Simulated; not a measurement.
# CuAs, a composed functional: a self-consistent calculation at fixed positions

Program: an electronic-structure code (development build), plane waves with its own PAW datasets. The cell is a known structure type with other elements put in, then strained and with its atoms displaced. It was generated, and needn't be a real material.

## Input

Lengths are in Å, energies in eV and positions fractional. Keys for the starting density, mixing and convergence are left out.

```yaml
crystal:
  lattice:
    - [-0.082583, 2.584675, 2.524651]
    - [2.637265, -0.070181, 2.512249]
    - [2.62689, 2.561898, -0.059806]
  atoms:
    - { symbol: Cu, position: [0.030372, 0.99366, 0.971059] }
    - { symbol: As, position: [0.487862, 0.466945, 0.511064] }
kpoints:
  mp_grid: { grid: [6, 6, 6], shift: [0.0, 0.5, 0.0] }
magnetization:
  spin_polarized: false
scf:
  occupations: { method: fermi_dirac }
  lower_state_search: "off"
hamiltonian:
  pseudopotentials: { kind: paw }
  xc: { exchange: r2scan, correlation: pbe }
basis:
  ecutwfc: 500
```

## Result

- Free energy: -11494.0364 eV per cell, -5747.0182 eV per atom (its zero depends on the PAW datasets)
- Energy extrapolated to zero smearing: -11494.0189 eV per cell
- Valence electrons: 34
- k-points at the start of the run: 108
- Spin: not polarised

Electrons near each atom are the smooth valence density's integral over a sphere (radii in Å: Cu 1.40, As 1.40). The spheres may overlap, only waves up to 11 Å⁻¹ are summed, and the values aren't ionic charges.

| Atom | Electrons |
|---|---|
| Cu 1 | 18.48 |
| As 2 | 13.99 |

Long-wave Fourier components of the smooth valence density, as its integral over the cell times exp(-iG·r), in electrons:

| h k l | d, Å | Re | Im |
|---|---|---|---|
| 1 0 0 | 3.055 | 4.28 | -3.58 |
| 0 1 0 | 3.037 | 4.74 | -1.51 |
| 0 0 1 | 3.023 | 4.30 | 3.36 |
| 1 1 1 | 2.931 | 4.74 | -1.68 |
| 0 1 1 | 2.671 | 22.5 | 4.30 |
| 1 0 1 | 2.607 | 22.6 | -0.06 |
| 1 1 0 | 2.547 | 21.7 | 0.42 |
| 1 -1 0 | 1.900 | 17.3 | -3.39 |
| 1 0 -1 | 1.870 | 16.6 | -2.98 |
| 0 1 -1 | 1.839 | 16.8 | 0.26 |
| 1 1 2 | 1.833 | 16.8 | 3.18 |
| 1 2 1 | 1.818 | 16.4 | 3.37 |
| 2 1 1 | 1.805 | 16.4 | 0.16 |
| 1 -1 -1 | 1.626 | 3.02 | -3.47 |

This state isn't known to be the ground state.
